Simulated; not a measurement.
# Pt, r2SCAN: a self-consistent calculation at fixed positions

Program: an electronic-structure code (development build), plane waves with its own PAW datasets. The system is an isolated atom, molecule or cluster in a periodic box.

## Input

Lengths are in Å, energies in eV and positions fractional. Keys for the starting density, mixing and convergence are left out.

```yaml
crystal:
  lattice:
    - [7.400294, 0.0, 0.0]
    - [0.0, 7.400294, 0.0]
    - [0.0, 0.0, 7.400294]
  atoms:
    - { symbol: Pt, position: [0.5, 0.5, 0.5], spin: 2.0 }
kpoints:
  mp_grid: { grid: [1, 1, 1], shift: [0.0, 0.0, 0.0] }
magnetization:
  spin_polarized: true
scf:
  occupations: { method: fermi_dirac }
hamiltonian:
  pseudopotentials: { kind: paw }
  xc: r2scan
basis:
  ecutwfc: 500
```

## Result

- Free energy: -12531.1534 eV per cell, -12531.1534 eV per atom (its zero depends on the PAW datasets)
- Energy extrapolated to zero smearing: -12531.1355 eV per cell
- Valence electrons: 18
- k-points at the start of the run: 1 (the crystal's symmetry wasn't imposed)
- Spin: collinear
- Total spin moment of the cell: about 2.0 μB

Electrons near each atom are the smooth valence density's integral over a sphere (radii in Å: Pt 1.40). The spheres may overlap, only waves up to 11 Å⁻¹ are summed, and the values aren't ionic charges. The spin moments are the program's own, from other spheres that don't overlap.

| Atom | Electrons | Spin moment, μB |
|---|---|---|
| Pt 1 | 16.45 | 1.99 |

Long-wave Fourier components of the smooth valence density, as its integral over the cell times exp(-iG·r), in electrons:

| h k l | d, Å | Re | Im |
|---|---|---|---|
| 0 0 1 | 7.400 | -16.4 | 0.00 |
| 0 1 0 | 7.400 | -16.4 | 0.00 |
| 1 0 0 | 7.400 | -16.4 | 0.00 |
| 0 1 1 | 5.233 | 15.1 | 0.00 |
| 0 1 -1 | 5.233 | 14.9 | 0.00 |
| 1 0 1 | 5.233 | 15.1 | 0.00 |
| 1 0 -1 | 5.233 | 14.9 | 0.00 |
| 1 1 0 | 5.233 | 15.0 | 0.00 |
| 1 -1 0 | 5.233 | 15.1 | 0.00 |
| 1 1 1 | 4.273 | -13.9 | 0.00 |
| 1 1 -1 | 4.273 | -13.6 | 0.00 |
| 1 -1 1 | 4.273 | -13.9 | 0.00 |
| 1 -1 -1 | 4.273 | -13.9 | 0.00 |
| 0 0 2 | 3.700 | 12.7 | 0.00 |

This state isn't known to be the ground state.
